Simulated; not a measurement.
# F6CdPd, PBE with spin-orbit coupling: a self-consistent calculation at fixed positions

Program: an electronic-structure code (development build), plane waves with its own PAW datasets. The cell is strained, with displaced atoms. It was generated, and needn't be a real material.

## Input

Lengths are in Å, energies in eV and positions fractional. Keys for the starting density, mixing and convergence are left out.

```yaml
crystal:
  lattice:
    - [5.238252, -0.028987, 0.022476]
    - [-2.644229, 4.49792, 0.009512]
    - [-2.606271, 1.531593, 4.906727]
  atoms:
    - { symbol: F, position: [0.237073, 0.072045, 0.755204] }
    - { symbol: F, position: [0.917608, 0.424948, 0.753614] }
    - { symbol: F, position: [0.583557, 0.753787, 0.761914] }
    - { symbol: F, position: [0.755027, 0.913888, 0.247401] }
    - { symbol: F, position: [0.074804, 0.562006, 0.262745] }
    - { symbol: F, position: [0.422706, 0.241158, 0.250166] }
    - { symbol: Cd, position: [0.497411, 0.500646, 0.502257] }
    - { symbol: Pd, position: [0.99934, 0.001558, 0.002326], spin: 1, spin_axis: [-0.45223, 0.26575, 0.85139] }
kpoints:
  mp_grid: { grid: [4, 4, 4], shift: [0.0, 0.5, 0.0] }
magnetization:
  noncollinear: true
  spin_orbit: true
scf:
  occupations: { method: fermi_dirac }
hamiltonian:
  pseudopotentials: { kind: paw_fr }
  xc: pbe
basis:
  ecutwfc: 420
```

## Result

- Free energy: -20077.3548 eV per cell, -2509.6693 eV per atom (its zero depends on the PAW datasets)
- Energy extrapolated to zero smearing: -20077.3451 eV per cell
- Valence electrons: 80
- k-points at the start of the run: 64
- Spin: spinor wavefunctions, with every site's spin moment under 0.01 μB

Electrons near each atom are the smooth valence density's integral over a sphere (radii in Å: F 0.96, Cd 1.40, Pd 1.40). The spheres may overlap, only waves up to 11 Å⁻¹ are summed, and the values aren't ionic charges.

| Atom | Electrons |
|---|---|
| F 1 | 6.61 |
| F 2 | 6.60 |
| F 3 | 6.60 |
| F 4 | 6.63 |
| F 5 | 6.59 |
| F 6 | 6.60 |
| Cd 7 | 18.77 |
| Pd 8 | 16.88 |

Long-wave Fourier components of the smooth valence density, as the integral over the cell of the density times exp(-iG·r), in electrons:

| h k l | d, Å | Re | Im |
|---|---|---|---|
| 0 0 1 | 4.911 | -1.59 | 0.01 |
| 1 -1 -1 | 4.340 | -1.59 | -0.03 |
| 1 0 0 | 4.319 | -1.30 | 0.29 |
| 0 1 0 | 4.278 | -1.95 | -0.05 |
| 1 -1 0 | 3.873 | 28.2 | 0.39 |
| 0 1 1 | 3.845 | 27.7 | -0.17 |
| 1 0 -1 | 3.820 | 27.1 | 0.82 |
| 1 0 1 | 2.868 | 23.8 | 0.55 |
| 1 -1 -2 | 2.857 | 24.3 | 1.86 |
| 0 1 -1 | 2.833 | 25.3 | 0.11 |
| 2 -1 -1 | 2.619 | 5.46 | 0.68 |
| 1 -2 -1 | 2.608 | 9.93 | 1.19 |
| 1 1 0 | 2.583 | 6.82 | -0.56 |
| 1 -1 1 | 2.475 | -1.30 | 0.25 |

This state isn't known to be the ground state.
